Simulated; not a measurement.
# Ru4, PBE: a self-consistent calculation at fixed positions

Program: an electronic-structure code (development build), plane waves with its own PAW datasets. The cell matches entry 8104268 of the Crystallography Open Database, at 1.006 times its volume per atom.

## Input

Lengths are in Å, energies in eV and positions fractional. Keys for the starting density, mixing and convergence are left out.

```yaml
crystal:
  lattice:
    - [2.70415051, 0.0, 4.28209273]
    - [-1.35207525, 2.34186545, 0.0]
    - [2.70415051, 0.0, -4.28209273]
  atoms:
    - { symbol: Ru, position: [0.29165, 0.6667, 0.04165] }
    - { symbol: Ru, position: [0.79165, 0.6667, 0.54165] }
    - { symbol: Ru, position: [0.2083, 0.3333, 0.4583] }
    - { symbol: Ru, position: [0.7083, 0.3333, 0.9583] }
kpoints:
  mp_grid: { grid: [5, 8, 5], shift: [0.5, 0.5, 0.5] }
magnetization:
  spin_polarized: false
scf:
  occupations: { method: fermi_dirac }
hamiltonian:
  pseudopotentials: { kind: paw }
  xc: pbe
basis:
  ecutwfc: 420
```

## Result

- Free energy: -23514.7715 eV per cell, -5878.6929 eV per atom (its zero depends on the PAW datasets)
- Energy extrapolated to zero smearing: -23514.7105 eV per cell
- Valence electrons: 64
- k-points at the start of the run: 60
- Spin: not polarised

Electrons near each atom are the smooth valence density's integral over a sphere (radii in Å: Ru 1.40). The spheres may overlap, only waves up to 11 Å⁻¹ are summed, and the values aren't ionic charges.

| Atom | Electrons |
|---|---|
| Ru 1 | 15.43 |
| Ru 2 | 15.43 |
| Ru 3 | 15.43 |
| Ru 4 | 15.43 |

Long-wave Fourier components of the smooth valence density, as its integral over the cell times exp(-iG·r), in electrons:

| h k l | d, Å | Re | Im |
|---|---|---|---|
| 0 1 0 | 2.342 | -14.5 | 0.00 |
| 1 0 1 | 2.342 | -14.5 | 0.00 |
| 1 -1 1 | 2.342 | -14.5 | 0.00 |
| 2 0 -2 | 2.141 | -25.5 | 0.00 |
| 1 -1 -1 | 2.055 | -20.7 | 0.00 |
| 1 1 -1 | 2.055 | 20.7 | 0.00 |
| 0 0 2 | 2.055 | 20.7 | 0.01 |
| 2 0 0 | 2.055 | -20.7 | -0.01 |
| 0 1 -2 | 2.055 | -20.7 | 0.01 |
| 2 -1 0 | 2.055 | 20.7 | 0.01 |
| 2 -1 -2 | 1.580 | 7.10 | 0.00 |
| 2 1 -2 | 1.580 | 7.10 | 0.00 |
| 1 0 -3 | 1.580 | 7.10 | 0.00 |
| 3 0 -1 | 1.580 | 7.10 | 0.00 |

This state isn't known to be the ground state.
